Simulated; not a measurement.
# Rh4YbEr, r2SCAN: a self-consistent calculation at fixed positions

Program: an electronic-structure code (development build), plane waves with its own PAW datasets. The cell is a crystal's, with a point defect. It was generated, and needn't be a real material.

## Input

Lengths are in Å, energies in eV and positions fractional. Keys for the starting density, mixing and convergence are left out.

```yaml
crystal:
  lattice:
    - [0.00798, 3.778177, 3.773182]
    - [3.850319, -0.044307, 3.825469]
    - [3.807356, 3.787502, -0.001344]
  atoms:
    - { symbol: Rh, position: [0.645069, 0.595506, 0.720139] }
    - { symbol: Rh, position: [0.20006, 0.561011, 0.602905] }
    - { symbol: Rh, position: [0.646401, 0.681407, 0.135958] }
    - { symbol: Rh, position: [0.612182, 0.090477, 0.658322] }
    - { symbol: Yb, position: [0.024368, 0.008596, 0.98258] }
    - { symbol: Er, position: [0.314838, 0.255664, 0.23308] }
kpoints:
  mp_grid: { grid: [4, 4, 4], shift: [0.5, 0.0, 0.5] }
magnetization:
  spin_polarized: false
scf:
  occupations: { method: fermi_dirac }
  lower_state_search: standard
hamiltonian:
  pseudopotentials: { kind: paw }
  xc: r2scan
basis:
  ecutwfc: 500
```

## Result

- Free energy: -51565.8968 eV per cell, -8594.3161 eV per atom (its zero depends on the PAW datasets)
- Energy extrapolated to zero smearing: -51565.5948 eV per cell
- Valence electrons: 114
- k-points at the start of the run: 32
- Spin: not polarised

Electrons near each atom are the smooth valence density's integral over a sphere (radii in Å: Rh 1.40, Yb 1.40, Er 1.40). The spheres may overlap, only waves up to 11 Å⁻¹ are summed, and the values aren't ionic charges.

| Atom | Electrons |
|---|---|
| Rh 1 | 16.43 |
| Rh 2 | 16.38 |
| Rh 3 | 16.42 |
| Rh 4 | 16.49 |
| Yb 5 | 22.13 |
| Er 6 | 20.09 |

Long-wave Fourier components of the smooth valence density, as its integral over the cell times exp(-iG·r), in electrons:

| h k l | d, Å | Re | Im |
|---|---|---|---|
| 0 1 0 | 4.453 | 0.87 | -0.90 |
| 0 0 1 | 4.387 | 9.56 | 7.30 |
| 1 1 1 | 4.385 | 7.68 | -5.65 |
| 1 0 0 | 4.372 | -10.3 | -1.73 |
| 0 1 1 | 3.825 | 8.57 | 1.60 |
| 1 0 1 | 3.805 | -0.64 | 6.45 |
| 1 1 0 | 3.800 | -4.87 | 4.22 |
| 1 2 1 | 2.713 | 23.9 | -10.1 |
| 1 -1 0 | 2.709 | 30.7 | 1.56 |
| 0 1 -1 | 2.708 | 26.5 | 3.72 |
| 1 1 2 | 2.685 | 35.5 | 12.5 |
| 1 0 -1 | 2.678 | 26.6 | 2.78 |
| 2 1 1 | 2.670 | 24.9 | -7.62 |
| 0 2 1 | 2.321 | 15.2 | 31.3 |

This state isn't known to be the ground state.
